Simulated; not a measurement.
# Te2Ru2As2O2, PBE: a self-consistent calculation at fixed positions

Program: an electronic-structure code (development build), plane waves with its own PAW datasets. The cell is a known structure type with other elements put in, then strained and with its atoms displaced. It was generated, and needn't be a real material.

## Input

Lengths are in Å, energies in eV and positions fractional. Keys for the starting density, mixing and convergence are left out.

```yaml
crystal:
  lattice:
    - [3.955968, 0.014757, -0.116005]
    - [0.014711, 4.227443, -0.088581]
    - [-0.230976, -0.176919, 8.296037]
  atoms:
    - { symbol: Te, position: [0.235748, 0.221334, 0.130027] }
    - { symbol: Te, position: [0.753016, 0.73708, 0.855222] }
    - { symbol: Ru, position: [0.754149, 0.26494, 0.503558] }
    - { symbol: Ru, position: [0.252254, 0.740483, 0.504349] }
    - { symbol: As, position: [0.266364, 0.240535, 0.651285] }
    - { symbol: As, position: [0.728092, 0.773675, 0.322565] }
    - { symbol: O, position: [0.787915, 0.226502, 0.992616] }
    - { symbol: O, position: [0.256446, 0.767565, 0.002403] }
kpoints:
  mp_grid: { grid: [5, 4, 2], shift: [0.5, 0.5, 0.0] }
magnetization:
  spin_polarized: false
scf:
  occupations: { method: gaussian, width: 0.1511 }
  lower_state_search: "off"
hamiltonian:
  pseudopotentials: { kind: paw }
  xc: pbe
basis:
  ecutwfc: 420
```

## Result

- Free energy: -36559.3298 eV per cell, -4569.9162 eV per atom (its zero depends on the PAW datasets)
- Energy extrapolated to zero smearing: -36559.2942 eV per cell
- Valence electrons: 106
- k-points at the start of the run: 20
- Spin: not polarised

Electrons near each atom are the smooth valence density's integral over a sphere (radii in Å: Te 1.40, Ru 1.40, As 1.40, O 0.95). The spheres may overlap, only waves up to 11 Å⁻¹ are summed, and the values aren't ionic charges.

| Atom | Electrons |
|---|---|
| Te 1 | 13.95 |
| Te 2 | 13.78 |
| Ru 3 | 15.34 |
| Ru 4 | 15.28 |
| As 5 | 14.58 |
| As 6 | 14.20 |
| O 7 | 5.59 |
| O 8 | 5.56 |

Long-wave Fourier components of the smooth valence density, as its integral over the cell times exp(-iG·r), in electrons:

| h k l | d, Å | Re | Im |
|---|---|---|---|
| 0 0 1 | 8.280 | -13.7 | 0.61 |
| 0 1 0 | 4.224 | 3.07 | 0.08 |
| 0 0 2 | 4.140 | 19.6 | -3.08 |
| 1 0 0 | 3.951 | -0.47 | -0.15 |
| 0 1 -1 | 3.829 | -0.50 | 4.13 |
| 0 1 1 | 3.701 | 5.82 | -2.12 |
| 1 0 -1 | 3.648 | 0.36 | 0.77 |
| 1 0 1 | 3.490 | 5.42 | 0.69 |
| 0 1 -2 | 3.021 | 33.4 | -2.84 |
| 1 0 -2 | 2.943 | 37.5 | -3.97 |
| 0 1 2 | 2.897 | -35.2 | -5.92 |
| 1 1 0 | 2.893 | -10.0 | -4.13 |
| 1 -1 0 | 2.878 | 10.0 | 0.86 |
| 1 1 -1 | 2.793 | -9.41 | -3.15 |

This state isn't known to be the ground state.
